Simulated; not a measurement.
# Ni5Ag2B4, PBE: a self-consistent calculation at fixed positions

Program: an electronic-structure code (development build), plane waves with its own PAW datasets. The cell is a crystal's, with a point defect. It was generated, and needn't be a real material.

## Input

Lengths are in Å, energies in eV and positions fractional. Keys for the starting density, mixing and convergence are left out.

```yaml
crystal:
  lattice:
    - [0.028417, 3.018484, -0.003271]
    - [4.952939, -1.462519, -0.036572]
    - [1.762595, 0.025318, -8.593804]
  atoms:
    - { symbol: Ni, position: [0.26904, 0.44115, 0.736442] }
    - { symbol: Ni, position: [0.794396, 0.544428, 0.262147] }
    - { symbol: Ni, position: [0.459866, 0.002076, 0.699523] }
    - { symbol: Ni, position: [0.635751, 0.292239, 0.99036] }
    - { symbol: Ni, position: [0.36409, 0.697441, 0.006456] }
    - { symbol: Ag, position: [0.098508, 0.217227, 0.458543] }
    - { symbol: Ag, position: [0.841694, 0.74091, 0.532564] }
    - { symbol: B, position: [0.176679, 0.359995, 0.184303] }
    - { symbol: B, position: [0.7956, 0.720448, 0.818832] }
    - { symbol: B, position: [0.05405, 0.993822, 0.887366] }
    - { symbol: B, position: [0.915783, 0.953836, 0.092756] }
kpoints:
  mp_grid: { grid: [6, 4, 2], shift: [0.0, 0.0, 0.5] }
magnetization:
  spin_polarized: false
scf:
  occupations: { method: fermi_dirac }
  lower_state_search: "off"
hamiltonian:
  pseudopotentials: { kind: paw }
  xc: pbe
basis:
  ecutwfc: 420
```

## Result

- Free energy: -45000.2453 eV per cell, -4090.9314 eV per atom (its zero depends on the PAW datasets)
- Energy extrapolated to zero smearing: -45000.1580 eV per cell
- Valence electrons: 140
- k-points at the start of the run: 24
- Spin: not polarised

Electrons near each atom are the smooth valence density's integral over a sphere (radii in Å: Ni 1.38, Ag 1.40, B 1.15). The spheres may overlap, only waves up to 11 Å⁻¹ are summed, and the values aren't ionic charges.

| Atom | Electrons |
|---|---|
| Ni 1 | 17.74 |
| Ni 2 | 17.94 |
| Ni 3 | 17.95 |
| Ni 4 | 17.76 |
| Ni 5 | 18.23 |
| Ag 6 | 18.36 |
| Ag 7 | 18.37 |
| B 8 | 2.86 |
| B 9 | 3.09 |
| B 10 | 3.18 |
| B 11 | 2.70 |

Long-wave Fourier components of the smooth valence density, as its integral over the cell times exp(-iG·r), in electrons:

| h k l | d, Å | Re | Im |
|---|---|---|---|
| 0 0 1 | 8.580 | -2.03 | 16.0 |
| 0 1 0 | 4.858 | -18.8 | -0.41 |
| 0 1 1 | 4.664 | -9.99 | 15.8 |
| 0 0 2 | 4.290 | 13.4 | -7.11 |
| 0 1 -1 | 3.894 | -12.8 | -14.6 |
| 0 1 2 | 3.610 | 22.6 | -3.94 |
| 0 1 -2 | 2.927 | -1.35 | 7.56 |
| 1 0 0 | 2.897 | -8.64 | -0.28 |
| 1 -1 0 | 2.868 | 2.15 | -3.18 |
| 0 0 3 | 2.860 | 21.5 | -8.40 |
| 1 0 1 | 2.800 | -4.68 | -20.3 |
| 1 -1 -1 | 2.770 | -11.0 | 6.27 |
| 0 1 3 | 2.725 | -22.1 | -12.8 |
| 1 0 -1 | 2.693 | -48.6 | 16.6 |

This state isn't known to be the ground state.
